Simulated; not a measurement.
# Sc4Ge2, PBE: a self-consistent calculation at fixed positions

Program: an electronic-structure code (development build), plane waves with its own PAW datasets. The cell is a known structure type with other elements put in, then strained and with its atoms displaced. It was generated, and needn't be a real material.

## Input

Lengths are in Å, energies in eV and positions fractional. Keys for the starting density, mixing and convergence are left out.

```yaml
crystal:
  lattice:
    - [3.957476, 0.003069, 0.060773]
    - [0.003069, 4.173992, -0.051293]
    - [0.112772, -0.095181, 7.533939]
  atoms:
    - { symbol: Sc, position: [0.726497, 0.23059, 0.994148] }
    - { symbol: Sc, position: [0.240429, 0.715234, 0.993396] }
    - { symbol: Sc, position: [0.272389, 0.157288, 0.337354] }
    - { symbol: Sc, position: [0.643365, 0.775532, 0.639925] }
    - { symbol: Ge, position: [0.272901, 0.264158, 0.71537] }
    - { symbol: Ge, position: [0.767355, 0.726999, 0.247693] }
kpoints:
  mp_grid: { grid: [5, 4, 3], shift: [0.0, 0.5, 0.0] }
magnetization:
  spin_polarized: false
scf:
  occupations: { method: gaussian, width: 0.0803 }
  lower_state_search: "off"
hamiltonian:
  pseudopotentials: { kind: paw }
  xc: pbe
basis:
  ecutwfc: 420
```

## Result

- Free energy: -17136.1982 eV per cell, -2856.0330 eV per atom (its zero depends on the PAW datasets)
- Energy extrapolated to zero smearing: -17136.1877 eV per cell
- Valence electrons: 72
- k-points at the start of the run: 30
- Spin: not polarised

Electrons near each atom are the smooth valence density's integral over a sphere (radii in Å: Sc 1.40, Ge 1.40). The spheres may overlap, only waves up to 11 Å⁻¹ are summed, and the values aren't ionic charges.

| Atom | Electrons |
|---|---|
| Sc 1 | 9.70 |
| Sc 2 | 9.76 |
| Sc 3 | 9.47 |
| Sc 4 | 9.53 |
| Ge 5 | 13.13 |
| Ge 6 | 13.14 |

Long-wave Fourier components of the smooth valence density, as its integral over the cell times exp(-iG·r), in electrons:

| h k l | d, Å | Re | Im |
|---|---|---|---|
| 0 0 1 | 7.530 | 5.73 | -0.35 |
| 0 1 0 | 4.173 | 2.27 | 1.02 |
| 1 0 0 | 3.956 | -7.00 | -1.64 |
| 0 0 2 | 3.765 | -10.7 | -4.51 |
| 0 1 -1 | 3.689 | -13.7 | 2.95 |
| 0 1 1 | 3.612 | 6.95 | -1.03 |
| 1 0 1 | 3.547 | 13.5 | -2.85 |
| 1 0 -1 | 3.459 | -7.32 | 7.66 |
| 1 1 0 | 2.874 | -17.8 | -0.40 |
| 1 -1 0 | 2.868 | 15.2 | -1.66 |
| 0 1 -2 | 2.831 | -6.52 | -2.06 |
| 1 0 2 | 2.769 | 6.75 | 4.15 |
| 0 1 2 | 2.761 | 6.07 | 2.44 |
| 1 -1 1 | 2.716 | -26.3 | -0.98 |

This state isn't known to be the ground state.
